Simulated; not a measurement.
# F6SiK2, PBEsol: a self-consistent calculation at fixed positions

Program: an electronic-structure code (development build), plane waves with its own PAW datasets. The cell is a slab in vacuum. It was generated, and needn't be a real material.

## Input

Lengths are in Å, energies in eV and positions fractional. Keys for the starting density, mixing and convergence are left out.

```yaml
crystal:
  lattice:
    - [5.771451, 0.0, 0.0]
    - [2.88684, -4.997328, 0.0]
    - [0.0, 0.0, 17.090713]
  atoms:
    - { symbol: F, position: [0.305692, 0.301276, 0.078281] }
    - { symbol: F, position: [0.446672, 0.019575, 0.194047] }
    - { symbol: F, position: [0.027852, 0.029669, 0.191862] }
    - { symbol: F, position: [0.89233, 0.299457, 0.080502] }
    - { symbol: F, position: [0.030835, 0.448514, 0.195007] }
    - { symbol: F, position: [0.302143, 0.886056, 0.078446] }
    - { symbol: Si, position: [0.171902, 0.151244, 0.138121] }
    - { symbol: K, position: [0.492069, 0.50757, 0.202464] }
    - { symbol: K, position: [0.835761, 0.826513, 0.069126] }
kpoints:
  mp_grid: { grid: [4, 4, 1], shift: [0.0, 0.0, 0.0] }
magnetization:
  spin_polarized: false
scf:
  occupations: { method: fermi_dirac }
  lower_state_search: "off"
hamiltonian:
  pseudopotentials: { kind: paw }
  xc: pbesol
basis:
  ecutwfc: 420
```

## Result

- Free energy: -8467.5024 eV per cell, -940.8336 eV per atom (its zero depends on the PAW datasets)
- Energy extrapolated to zero smearing: -8467.5024 eV per cell
- Valence electrons: 64
- k-points at the start of the run: 10
- Spin: not polarised

Electrons near each atom are the smooth valence density's integral over a sphere (radii in Å: F 0.96, Si 1.40, K 1.40). The spheres may overlap, only waves up to 11 Å⁻¹ are summed, and the values aren't ionic charges.

| Atom | Electrons |
|---|---|
| F 1 | 6.76 |
| F 2 | 6.79 |
| F 3 | 6.83 |
| F 4 | 6.78 |
| F 5 | 6.75 |
| F 6 | 6.80 |
| Si 7 | 8.01 |
| K 8 | 7.80 |
| K 9 | 7.80 |

Long-wave Fourier components of the smooth valence density, as its integral over the cell times exp(-iG·r), in electrons:

| h k l | d, Å | Re | Im |
|---|---|---|---|
| 0 0 1 | 17.091 | 38.6 | -44.6 |
| 0 0 2 | 8.545 | -6.39 | -44.7 |
| 0 0 3 | 5.697 | -21.7 | -14.0 |
| 1 1 0 | 4.998 | -4.77 | -8.64 |
| 1 0 0 | 4.997 | 5.11 | -9.10 |
| 0 1 0 | 4.997 | 5.05 | -7.56 |
| 1 1 1 | 4.798 | -11.2 | -2.33 |
| 1 1 -1 | 4.798 | 2.74 | -6.75 |
| 1 0 1 | 4.797 | -2.56 | -7.16 |
| 1 0 -1 | 4.797 | 11.9 | -2.40 |
| 0 1 1 | 4.796 | -1.37 | -6.35 |
| 0 1 -1 | 4.796 | 10.8 | -1.72 |
| 1 1 2 | 4.315 | -9.20 | 6.86 |
| 1 1 -2 | 4.315 | 4.38 | -1.05 |

This state isn't known to be the ground state.
